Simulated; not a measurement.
# In2Ge4Ce4, a composed functional: a self-consistent calculation at fixed positions

Program: an electronic-structure code (development build), plane waves with its own PAW datasets. The cell is a crystal's, with a point defect. It was generated, and needn't be a real material.

## Input

Lengths are in Å, energies in eV and positions fractional. Keys for the starting density, mixing and convergence are left out.

```yaml
crystal:
  lattice:
    - [7.522584, -0.119986, -0.01848]
    - [-0.119986, 7.435703, -0.129355]
    - [-0.010705, -0.074931, 4.271474]
  atoms:
    - { symbol: In, position: [0.974313, 0.996084, 0.0349] }
    - { symbol: Ge, position: [0.493791, 0.506066, 0.977751] }
    - { symbol: Ce, position: [0.159929, 0.686462, 0.524758] }
    - { symbol: Ce, position: [0.3257, 0.17702, 0.511737] }
    - { symbol: Ce, position: [0.799499, 0.314449, 0.477808] }
    - { symbol: Ce, position: [0.674389, 0.8097, 0.514114] }
    - { symbol: In, position: [0.380212, 0.901625, 0.990809] }
    - { symbol: Ge, position: [0.148339, 0.388418, 0.083885] }
    - { symbol: Ge, position: [0.626217, 0.147176, 0.942617] }
    - { symbol: Ge, position: [0.890416, 0.61097, 0.963938] }
kpoints:
  mp_grid: { grid: [3, 3, 4], shift: [0.5, 0.5, 0.5] }
magnetization:
  spin_polarized: false
scf:
  occupations: { method: fermi_dirac }
  lower_state_search: "off"
hamiltonian:
  pseudopotentials: { kind: paw }
  xc: { exchange: { rpbe: 0.32, rpw86: 0.68 }, correlation: lda }
basis:
  ecutwfc: 420
```

## Result

- Free energy: -55531.2827 eV per cell, -5553.1283 eV per atom (its zero depends on the PAW datasets)
- Energy extrapolated to zero smearing: -55530.8547 eV per cell
- Valence electrons: 130
- k-points at the start of the run: 18
- Spin: not polarised

Electrons near each atom are the smooth valence density's integral over a sphere (radii in Å: In 1.40, Ge 1.40, Ce 1.40). The spheres may overlap, only waves up to 11 Å⁻¹ are summed, and the values aren't ionic charges.

| Atom | Electrons |
|---|---|
| In 1 | 11.57 |
| Ge 2 | 12.82 |
| Ce 3 | 9.46 |
| Ce 4 | 9.47 |
| Ce 5 | 9.45 |
| Ce 6 | 9.41 |
| In 7 | 11.88 |
| Ge 8 | 13.11 |
| Ge 9 | 13.30 |
| Ge 10 | 13.15 |

Long-wave Fourier components of the smooth valence density, as its integral over the cell times exp(-iG·r), in electrons:

| h k l | d, Å | Re | Im |
|---|---|---|---|
| 1 0 0 | 7.520 | -2.07 | 1.54 |
| 0 1 0 | 7.429 | -3.58 | -2.51 |
| 1 -1 0 | 5.372 | -7.84 | -3.21 |
| 1 1 0 | 5.202 | -7.49 | 7.22 |
| 0 0 1 | 4.269 | 33.6 | 2.20 |
| 2 0 0 | 3.760 | 3.62 | 0.07 |
| 0 1 -1 | 3.759 | 0.10 | -3.79 |
| 1 0 -1 | 3.722 | 4.91 | 8.76 |
| 0 2 0 | 3.715 | 6.46 | -3.05 |
| 1 0 1 | 3.704 | -7.88 | -7.44 |
| 0 1 1 | 3.647 | -8.23 | 0.17 |
| 2 -1 0 | 3.399 | 9.40 | -2.95 |
| 1 -1 1 | 3.377 | 11.3 | -4.59 |
| 1 -2 0 | 3.374 | -12.5 | -4.23 |

This state isn't known to be the ground state.
